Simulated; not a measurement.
# Te, r2SCAN: a self-consistent calculation at fixed positions

Program: an electronic-structure code (development build), plane waves with its own PAW datasets. The system is an isolated atom, molecule or cluster in a periodic box.

## Input

Lengths are in Å, energies in eV and positions fractional. Keys for the starting density, mixing and convergence are left out.

```yaml
crystal:
  lattice:
    - [11.434575, 0.0, 0.0]
    - [0.0, 11.176186, 0.0]
    - [0.0, 0.0, 11.89638]
  atoms:
    - { symbol: Te, position: [0.930186, 0.363808, 0.616952] }
kpoints:
  mp_grid: { grid: [1, 1, 1], shift: [0.0, 0.0, 0.0] }
magnetization:
  spin_polarized: false
scf:
  occupations: { method: fermi_dirac }
  lower_state_search: "off"
hamiltonian:
  pseudopotentials: { kind: paw }
  xc: r2scan
basis:
  ecutwfc: 500
```

## Result

- Free energy: -6991.7669 eV per cell, -6991.7669 eV per atom (its zero depends on the PAW datasets)
- Energy extrapolated to zero smearing: -6991.5760 eV per cell
- Valence electrons: 16
- k-points at the start of the run: 1
- Spin: not polarised

Electrons near each atom are the smooth valence density's integral over a sphere (radii in Å: Te 1.40). The spheres may overlap, only waves up to 11 Å⁻¹ are summed, and the values aren't ionic charges.

| Atom | Electrons |
|---|---|
| Te 1 | 13.81 |

Long-wave Fourier components of the smooth valence density, as its integral over the cell times exp(-iG·r), in electrons:

| h k l | d, Å | Re | Im |
|---|---|---|---|
| 0 0 1 | 11.896 | -11.4 | 10.3 |
| 1 0 0 | 11.435 | 13.8 | 6.49 |
| 0 1 0 | 11.176 | -9.99 | -11.5 |
| 1 0 1 | 8.244 | -14.0 | 4.28 |
| 1 0 -1 | 8.244 | -5.67 | -13.5 |
| 0 1 1 | 8.146 | 14.5 | 1.76 |
| 0 1 -1 | 8.146 | -0.29 | 14.6 |
| 1 1 0 | 7.992 | -3.98 | -14.0 |
| 1 -1 0 | 7.992 | -13.3 | 5.91 |
| 1 1 1 | 6.634 | 11.9 | 7.43 |
| 1 1 -1 | 6.634 | -6.20 | 12.6 |
| 1 -1 1 | 6.634 | 5.70 | -12.8 |
| 1 -1 -1 | 6.634 | 13.3 | 4.38 |
| 0 0 2 | 5.948 | 1.37 | -13.5 |

This state isn't known to be the ground state.
